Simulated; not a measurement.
# O8TaGa3, PBE: a self-consistent calculation at fixed positions

Program: an electronic-structure code (development build), plane waves with its own PAW datasets. The cell is disordered. It was generated, and needn't be a real material.

## Input

Lengths are in Å, energies in eV and positions fractional. Keys for the starting density, mixing and convergence are left out.

```yaml
crystal:
  lattice:
    - [5.467031, -0.603509, 0.286407]
    - [-0.256588, 5.482779, 0.644985]
    - [0.036859, 0.071829, 4.773208]
  atoms:
    - { symbol: O, position: [0.895849, 0.03742, 0.377318] }
    - { symbol: O, position: [0.504959, 0.370591, 0.917431] }
    - { symbol: O, position: [0.586917, 0.140226, 0.367458] }
    - { symbol: O, position: [0.165771, 0.004777, 0.588981] }
    - { symbol: Ta, position: [0.098302, 0.532875, 0.765355] }
    - { symbol: Ga, position: [0.727683, 0.560865, 0.234693] }
    - { symbol: O, position: [0.083968, 0.350891, 0.294191] }
    - { symbol: O, position: [0.689276, 0.169874, 0.735084] }
    - { symbol: O, position: [0.154489, 0.087524, 0.955679] }
    - { symbol: O, position: [0.817682, 0.968413, 0.019645] }
    - { symbol: Ga, position: [0.332089, 0.805079, 0.213843] }
    - { symbol: Ga, position: [0.633798, 0.761412, 0.693473] }
kpoints:
  mp_grid: { grid: [4, 4, 4], shift: [0.5, 0.0, 0.5] }
magnetization:
  spin_polarized: false
scf:
  occupations: { method: cold, width: 0.1153 }
  lower_state_search: "off"
hamiltonian:
  pseudopotentials: { kind: paw }
  xc: pbe
basis:
  ecutwfc: 420
```

## Result

- Free energy: -25793.0480 eV per cell, -2149.4207 eV per atom (its zero depends on the PAW datasets)
- Energy extrapolated to zero smearing: -25793.0503 eV per cell
- Valence electrons: 100
- k-points at the start of the run: 32
- Spin: not polarised

Electrons near each atom are the smooth valence density's integral over a sphere (radii in Å: O 0.95, Ta 1.40, Ga 1.40). The spheres may overlap, only waves up to 11 Å⁻¹ are summed, and the values aren't ionic charges.

| Atom | Electrons |
|---|---|
| O 1 | 5.31 |
| O 2 | 5.37 |
| O 3 | 5.35 |
| O 4 | 5.32 |
| Ta 5 | 10.58 |
| Ga 6 | 11.87 |
| O 7 | 5.35 |
| O 8 | 5.31 |
| O 9 | 5.33 |
| O 10 | 5.37 |
| Ga 11 | 11.79 |
| Ga 12 | 11.98 |

Long-wave Fourier components of the smooth valence density, as its integral over the cell times exp(-iG·r), in electrons:

| h k l | d, Å | Re | Im |
|---|---|---|---|
| 1 0 0 | 5.429 | -1.65 | 8.18 |
| 0 1 0 | 5.410 | 3.96 | 7.68 |
| 0 0 1 | 4.718 | 1.73 | -3.11 |
| 1 -1 0 | 4.176 | 0.76 | 5.45 |
| 0 1 1 | 3.835 | -3.13 | -0.66 |
| 1 0 1 | 3.709 | -1.10 | -3.03 |
| 1 1 0 | 3.561 | 0.24 | -9.84 |
| 1 0 -1 | 3.429 | -0.56 | -3.28 |
| 0 1 -1 | 3.330 | -5.41 | -0.83 |
| 1 -1 -1 | 3.205 | 9.72 | -8.01 |
| 1 1 1 | 3.064 | -9.62 | -5.70 |
| 1 -1 1 | 3.054 | -1.59 | 1.94 |
| 2 0 0 | 2.715 | -11.8 | -19.1 |
| 0 2 0 | 2.705 | 4.91 | -5.16 |

This state isn't known to be the ground state.
